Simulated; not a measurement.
# Ti5Se8Tl, PBE: a self-consistent calculation at fixed positions

Program: an electronic-structure code (development build), plane waves with its own PAW datasets. The cell is disordered. It was generated, and needn't be a real material.

## Input

Lengths are in Å, energies in eV and positions fractional. Keys for the starting density, mixing and convergence are left out.

```yaml
crystal:
  lattice:
    - [7.010245, -0.54128, 0.17098]
    - [0.134372, 5.774235, -0.238815]
    - [-0.832866, -0.022198, 8.087453]
  atoms:
    - { symbol: Ti, position: [0.375291, 0.492058, 0.062528] }
    - { symbol: Ti, position: [0.87778, 0.503428, 0.584752] }
    - { symbol: Ti, position: [0.049891, 0.011022, 0.522353] }
    - { symbol: Ti, position: [0.977949, 0.008618, 0.107088] }
    - { symbol: Se, position: [0.620014, 0.163406, 0.220602] }
    - { symbol: Se, position: [0.329315, 0.330981, 0.714498] }
    - { symbol: Se, position: [0.659405, 0.230467, 0.902332] }
    - { symbol: Se, position: [0.476415, 0.547803, 0.466798] }
    - { symbol: Ti, position: [0.604021, 0.040245, 0.562769] }
    - { symbol: Se, position: [0.962516, 0.496198, 0.023441] }
    - { symbol: Se, position: [0.327031, 0.8824, 0.290428] }
    - { symbol: Se, position: [0.166339, 0.77325, 0.822394] }
    - { symbol: Se, position: [0.738231, 0.634583, 0.25378] }
    - { symbol: Tl, position: [0.672494, 0.742525, 0.863758] }
kpoints:
  mp_grid: { grid: [3, 3, 3], shift: [0.0, 0.5, 0.5] }
magnetization:
  spin_polarized: false
scf:
  occupations: { method: fermi_dirac }
  lower_state_search: "off"
hamiltonian:
  pseudopotentials: { kind: paw }
  xc: pbe
basis:
  ecutwfc: 420
```

## Result

- Free energy: -67693.2019 eV per cell, -4835.2287 eV per atom (its zero depends on the PAW datasets)
- Energy extrapolated to zero smearing: -67692.8863 eV per cell
- Valence electrons: 201
- k-points at the start of the run: 14
- Spin: not polarised

Electrons near each atom are the smooth valence density's integral over a sphere (radii in Å: Ti 1.40, Se 1.40, Tl 1.40). The spheres may overlap, only waves up to 11 Å⁻¹ are summed, and the values aren't ionic charges.

| Atom | Electrons |
|---|---|
| Ti 1 | 10.46 |
| Ti 2 | 10.43 |
| Ti 3 | 10.43 |
| Ti 4 | 10.46 |
| Se 5 | 14.96 |
| Se 6 | 14.90 |
| Se 7 | 15.02 |
| Se 8 | 14.91 |
| Ti 9 | 10.47 |
| Se 10 | 15.02 |
| Se 11 | 14.97 |
| Se 12 | 14.88 |
| Se 13 | 14.93 |
| Tl 14 | 11.35 |

Long-wave Fourier components of the smooth valence density, as the integral over the cell of the density times exp(-iG·r), in electrons:

| h k l | d, Å | Re | Im |
|---|---|---|---|
| 0 0 1 | 8.095 | 10.3 | -3.63 |
| 1 0 0 | 7.000 | -19.4 | 14.3 |
| 0 1 0 | 5.765 | -13.0 | 6.07 |
| 1 0 -1 | 5.519 | 1.58 | 0.43 |
| 1 0 1 | 5.096 | 27.8 | 17.0 |
| 0 1 -1 | 4.812 | -17.9 | 6.22 |
| 0 1 1 | 4.587 | -0.85 | -12.0 |
| 1 -1 0 | 4.583 | -6.23 | -20.2 |
| 1 1 0 | 4.327 | 15.8 | 10.0 |
| 0 0 2 | 4.048 | -1.15 | -2.10 |
| 1 -1 -1 | 4.010 | -15.3 | -4.93 |
| 1 -1 1 | 3.968 | -18.8 | 1.18 |
| 1 1 -1 | 3.964 | 21.4 | 21.5 |
| 1 1 1 | 3.684 | -21.3 | 10.2 |

This state isn't known to be the ground state.
